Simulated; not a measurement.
# Te4Rh4, a composed functional: a self-consistent calculation at fixed positions

Program: an electronic-structure code (development build), plane waves with its own PAW datasets. The cell is a known structure type with other elements put in, then strained and with its atoms displaced. It was generated, and needn't be a real material.

## Input

Lengths are in Å, energies in eV and positions fractional. Keys for the starting density, mixing and convergence are left out.

```yaml
crystal:
  lattice:
    - [5.579252, 0.008514, -0.013754]
    - [0.008514, 5.565595, -0.088354]
    - [-0.013754, -0.088354, 5.6097]
  atoms:
    - { symbol: Te, position: [0.84094, 0.83661, 0.84369] }
    - { symbol: Te, position: [0.681397, 0.170419, 0.357035] }
    - { symbol: Te, position: [0.321932, 0.649616, 0.132712] }
    - { symbol: Te, position: [0.163158, 0.314167, 0.65147] }
    - { symbol: Rh, position: [0.147103, 0.126824, 0.128606] }
    - { symbol: Rh, position: [0.325249, 0.885857, 0.628532] }
    - { symbol: Rh, position: [0.659371, 0.368184, 0.858574] }
    - { symbol: Rh, position: [0.853393, 0.638778, 0.372521] }
kpoints:
  mp_grid: { grid: [3, 3, 3], shift: [0.0, 0.0, 0.0] }
magnetization:
  spin_polarized: false
scf:
  occupations: { method: tetrahedron }
  lower_state_search: "off"
hamiltonian:
  pseudopotentials: { kind: paw }
  xc:
    exchange: { pbe: { weight: 1.0, kappa: 1.226, mu: 0.2297 } }
    correlation: lda
basis:
  ecutwfc: 420
```

## Result

- Free energy: -54082.9908 eV per cell, -6760.3739 eV per atom (its zero depends on the PAW datasets)
- Valence electrons: 132
- k-points at the start of the run: 14
- Spin: not polarised

Electrons near each atom are the smooth valence density's integral over a sphere (radii in Å: Te 1.40, Rh 1.40). The spheres may overlap, only waves up to 11 Å⁻¹ are summed, and the values aren't ionic charges.

| Atom | Electrons |
|---|---|
| Te 1 | 14.06 |
| Te 2 | 14.04 |
| Te 3 | 14.03 |
| Te 4 | 14.11 |
| Rh 5 | 16.06 |
| Rh 6 | 16.09 |
| Rh 7 | 16.04 |
| Rh 8 | 16.03 |

Long-wave Fourier components of the smooth valence density, as its integral over the cell times exp(-iG·r), in electrons:

| h k l | d, Å | Re | Im |
|---|---|---|---|
| 0 0 1 | 5.607 | -0.65 | 2.49 |
| 1 0 0 | 5.579 | 5.87 | -0.80 |
| 0 1 0 | 5.564 | 2.17 | -2.21 |
| 0 1 -1 | 4.013 | -3.40 | -2.88 |
| 1 0 -1 | 3.965 | -1.05 | 1.67 |
| 1 0 1 | 3.946 | -0.52 | -5.35 |
| 1 1 0 | 3.945 | 2.75 | -8.39 |
| 1 -1 0 | 3.934 | 1.67 | -11.8 |
| 0 1 1 | 3.889 | -1.15 | 0.42 |
| 1 1 -1 | 3.267 | 16.0 | 4.49 |
| 1 -1 1 | 3.249 | 20.2 | 7.77 |
| 1 -1 -1 | 3.192 | 13.3 | -0.90 |
| 1 1 1 | 3.188 | 20.2 | -2.41 |
| 0 0 2 | 2.804 | -12.4 | -0.57 |

This state isn't known to be the ground state.
